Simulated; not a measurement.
# Eu2Cl4, r2SCAN: a self-consistent calculation at fixed positions

Program: an electronic-structure code (development build), plane waves with its own PAW datasets. The cell is a known structure type with other elements put in, at an estimated volume. It was generated, and needn't be a real material.

## Input

Lengths are in Å, energies in eV and positions fractional. Keys for the starting density, mixing and convergence are left out.

```yaml
crystal:
  lattice:
    - [3.53606536, 3.53606536, 0.0]
    - [-3.53606536, 3.53606536, 0.0]
    - [0.0, 0.0, 7.07213073]
  atoms:
    - { symbol: Eu, position: [0.0, 0.0, 0.0], spin: 7.0 }
    - { symbol: Eu, position: [0.5, 0.5, 0.5], spin: 7.0 }
    - { symbol: Cl, position: [0.5, 0.0, 0.25] }
    - { symbol: Cl, position: [0.0, 0.5, 0.75] }
    - { symbol: Cl, position: [0.5, 0.0, 0.75] }
    - { symbol: Cl, position: [0.0, 0.5, 0.25] }
kpoints:
  mp_grid: { grid: [4, 4, 3], shift: [0.5, 0.5, 0.5] }
magnetization:
  spin_polarized: true
scf:
  occupations: { method: gaussian, width: 0.0433 }
hamiltonian:
  pseudopotentials: { kind: paw }
  xc: r2scan
basis:
  ecutwfc: 500
```

## Result

- Free energy: -21910.9372 eV per cell, -3651.8229 eV per atom (its zero depends on the PAW datasets)
- Energy extrapolated to zero smearing: -21910.9372 eV per cell
- Valence electrons: 62
- k-points at the start of the run: 6
- Spin: collinear
- Total spin moment of the cell: about 14.0 μB

Electrons near each atom are the smooth valence density's integral over a sphere (radii in Å: Eu 1.40, Cl 1.28). The spheres may overlap, only waves up to 11 Å⁻¹ are summed, and the values aren't ionic charges. The spin moments are the program's own, from other spheres that don't overlap.

| Atom | Electrons | Spin moment, μB |
|---|---|---|
| Eu 1 | 14.74 | 6.92 |
| Eu 2 | 14.74 | 6.92 |
| Cl 3 | 6.26 | -0.02 |
| Cl 4 | 6.26 | -0.02 |
| Cl 5 | 6.26 | -0.02 |
| Cl 6 | 6.26 | -0.02 |

Long-wave Fourier components of the smooth valence density, as the integral over the cell of the density times exp(-iG·r), in electrons:

| h k l | d, Å | Re | Im |
|---|---|---|---|
| 0 1 1 | 4.083 | 24.2 | 0.00 |
| 0 1 -1 | 4.083 | 24.2 | 0.00 |
| 1 0 1 | 4.083 | 24.2 | 0.00 |
| 1 0 -1 | 4.083 | 24.2 | 0.00 |
| 0 0 2 | 3.536 | 4.78 | 0.00 |
| 1 1 0 | 3.536 | 4.78 | 0.00 |
| 1 -1 0 | 3.536 | 4.78 | 0.00 |
| 1 1 2 | 2.500 | 26.8 | 0.00 |
| 1 1 -2 | 2.500 | 26.8 | 0.00 |
| 1 -1 2 | 2.500 | 26.8 | 0.00 |
| 1 -1 -2 | 2.500 | 26.8 | 0.00 |
| 0 2 0 | 2.500 | 26.8 | 0.00 |
| 2 0 0 | 2.500 | 26.8 | 0.00 |
| 0 1 3 | 2.132 | 13.5 | 0.00 |

This state isn't known to be the ground state.
